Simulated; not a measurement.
# Si7GaNi2Ce3, r2SCAN: a self-consistent calculation at fixed positions

Program: an electronic-structure code (development build), plane waves with its own PAW datasets. The cell is a crystal's, with a point defect. It was generated, and needn't be a real material.

## Input

Lengths are in Å, energies in eV and positions fractional. Keys for the starting density, mixing and convergence are left out.

```yaml
crystal:
  lattice:
    - [4.177197, 0.029111, 0.030207]
    - [1.996115, -13.123209, -0.112639]
    - [-0.030899, -0.04113, -4.15301]
  atoms:
    - { symbol: Si, position: [0.387168, 0.187168, 0.034627] }
    - { symbol: Si, position: [0.660494, 0.805689, 0.063446] }
    - { symbol: Si, position: [0.461549, 0.083622, 0.488524] }
    - { symbol: Ga, position: [0.48062, 0.918421, 0.514688] }
    - { symbol: Si, position: [0.221112, 0.55631, 0.981541] }
    - { symbol: Si, position: [0.773213, 0.446403, 0.028615] }
    - { symbol: Ni, position: [0.152582, 0.730932, 0.996087] }
    - { symbol: Ni, position: [0.846092, 0.263024, 0.010442] }
    - { symbol: Ce, position: [0.042567, 0.98764, 0.9988] }
    - { symbol: Si, position: [0.077078, 0.82448, 0.448468] }
    - { symbol: Si, position: [0.907288, 0.186382, 0.474321] }
    - { symbol: Ce, position: [0.295669, 0.371608, 0.498477] }
    - { symbol: Ce, position: [0.690493, 0.636591, 0.487212] }
kpoints:
  mp_grid: { grid: [4, 2, 4], shift: [0.0, 0.5, 0.0] }
magnetization:
  spin_polarized: false
scf:
  occupations: { method: fermi_dirac }
  lower_state_search: standard
hamiltonian:
  pseudopotentials: { kind: paw }
  xc: r2scan
basis:
  ecutwfc: 500
```

## Result

- Free energy: -39729.5342 eV per cell, -3056.1180 eV per atom (its zero depends on the PAW datasets)
- Energy extrapolated to zero smearing: -39729.2502 eV per cell
- Valence electrons: 113
- k-points at the start of the run: 16
- Spin: not polarised

Electrons near each atom are the smooth valence density's integral over a sphere (radii in Å: Si 1.40, Ga 1.40, Ni 1.38, Ce 1.40). The spheres may overlap, only waves up to 11 Å⁻¹ are summed, and the values aren't ionic charges.

| Atom | Electrons |
|---|---|
| Si 1 | 3.60 |
| Si 2 | 3.73 |
| Si 3 | 3.81 |
| Ga 4 | 12.77 |
| Si 5 | 3.44 |
| Si 6 | 3.41 |
| Ni 7 | 18.15 |
| Ni 8 | 18.17 |
| Ce 9 | 9.43 |
| Si 10 | 3.76 |
| Si 11 | 3.60 |
| Ce 12 | 9.31 |
| Ce 13 | 9.35 |

Long-wave Fourier components of the smooth valence density, as its integral over the cell times exp(-iG·r), in electrons:

| h k l | d, Å | Re | Im |
|---|---|---|---|
| 0 1 0 | 13.135 | 5.58 | 5.58 |
| 0 2 0 | 6.567 | -21.4 | 7.80 |
| 0 3 0 | 4.378 | 18.1 | 10.1 |
| 0 0 1 | 4.152 | 15.4 | -2.90 |
| 1 0 0 | 4.134 | 9.00 | -3.20 |
| 1 1 0 | 4.116 | 13.4 | -6.03 |
| 0 1 1 | 3.981 | -3.09 | -3.26 |
| 0 1 -1 | 3.937 | -0.88 | -4.21 |
| 1 -1 0 | 3.790 | -20.0 | 1.21 |
| 1 2 0 | 3.750 | -11.3 | -9.71 |
| 0 2 1 | 3.541 | -26.0 | -5.27 |
| 0 2 -1 | 3.479 | -25.3 | -9.82 |
| 1 -2 0 | 3.292 | -20.1 | 2.56 |
| 0 4 0 | 3.284 | 16.1 | 12.1 |

This state isn't known to be the ground state.
